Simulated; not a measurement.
# Se4S6, r2SCAN: a self-consistent calculation at fixed positions

Program: an electronic-structure code (development build), plane waves with its own PAW datasets. The cell is a known structure type with other elements put in, at an estimated volume. It was generated, and needn't be a real material.

## Input

Lengths are in Å, energies in eV and positions fractional. Keys for the starting density, mixing and convergence are left out.

```yaml
crystal:
  lattice:
    - [6.556178, 0.0, 0.0]
    - [0.0, 3.452433, 0.0]
    - [-1.999925, 0.0, 9.073538]
  atoms:
    - { symbol: Se, position: [0.31, 0.25, 0.009] }
    - { symbol: Se, position: [0.69, 0.75, 0.991] }
    - { symbol: S, position: [0.505, 0.25, 0.803] }
    - { symbol: S, position: [0.495, 0.75, 0.197] }
    - { symbol: S, position: [0.963, 0.25, 0.161] }
    - { symbol: S, position: [0.037, 0.75, 0.839] }
    - { symbol: S, position: [0.729, 0.25, 0.516] }
    - { symbol: S, position: [0.271, 0.75, 0.484] }
    - { symbol: Se, position: [0.108, 0.25, 0.632] }
    - { symbol: Se, position: [0.892, 0.75, 0.368] }
kpoints:
  mp_grid: { grid: [3, 5, 2], shift: [0.0, 0.5, 0.0] }
magnetization:
  spin_polarized: false
scf:
  occupations: { method: methfessel_paxton, width: 0.2873 }
  lower_state_search: "off"
hamiltonian:
  pseudopotentials: { kind: paw }
  xc: r2scan
basis:
  ecutwfc: 500
```

## Result

- Free energy: -27339.8533 eV per cell, -2733.9853 eV per atom (its zero depends on the PAW datasets)
- Energy extrapolated to zero smearing: -27339.8453 eV per cell
- Valence electrons: 100
- k-points at the start of the run: 12
- Spin: not polarised

Electrons near each atom are the smooth valence density's integral over a sphere (radii in Å: Se 1.40, S 1.32). The spheres may overlap, only waves up to 11 Å⁻¹ are summed, and the values aren't ionic charges.

| Atom | Electrons |
|---|---|
| Se 1 | 14.81 |
| Se 2 | 14.81 |
| S 3 | 5.13 |
| S 4 | 5.13 |
| S 5 | 5.06 |
| S 6 | 5.06 |
| S 7 | 5.10 |
| S 8 | 5.10 |
| Se 9 | 14.84 |
| Se 10 | 14.84 |

Long-wave Fourier components of the smooth valence density, as its integral over the cell times exp(-iG·r), in electrons:

| h k l | d, Å | Re | Im |
|---|---|---|---|
| 0 0 1 | 9.073 | 8.29 | 0.00 |
| 1 0 0 | 6.402 | 10.3 | 0.00 |
| 1 0 -1 | 5.859 | -34.3 | 0.00 |
| 1 0 1 | 4.770 | -9.51 | 0.00 |
| 0 0 2 | 4.537 | 21.7 | 0.00 |
| 1 0 -2 | 4.147 | 6.29 | 0.00 |
| 1 0 2 | 3.375 | -23.1 | 0.00 |
| 2 0 -1 | 3.246 | -29.3 | 0.00 |
| 0 1 1 | 3.227 | 16.3 | 0.00 |
| 0 1 -1 | 3.227 | -16.3 | 0.00 |
| 2 0 0 | 3.201 | -6.48 | 0.00 |
| 1 1 0 | 3.039 | -27.3 | 0.00 |
| 1 -1 0 | 3.039 | 27.3 | 0.00 |
| 0 0 3 | 3.025 | 24.1 | 0.00 |

This state isn't known to be the ground state.
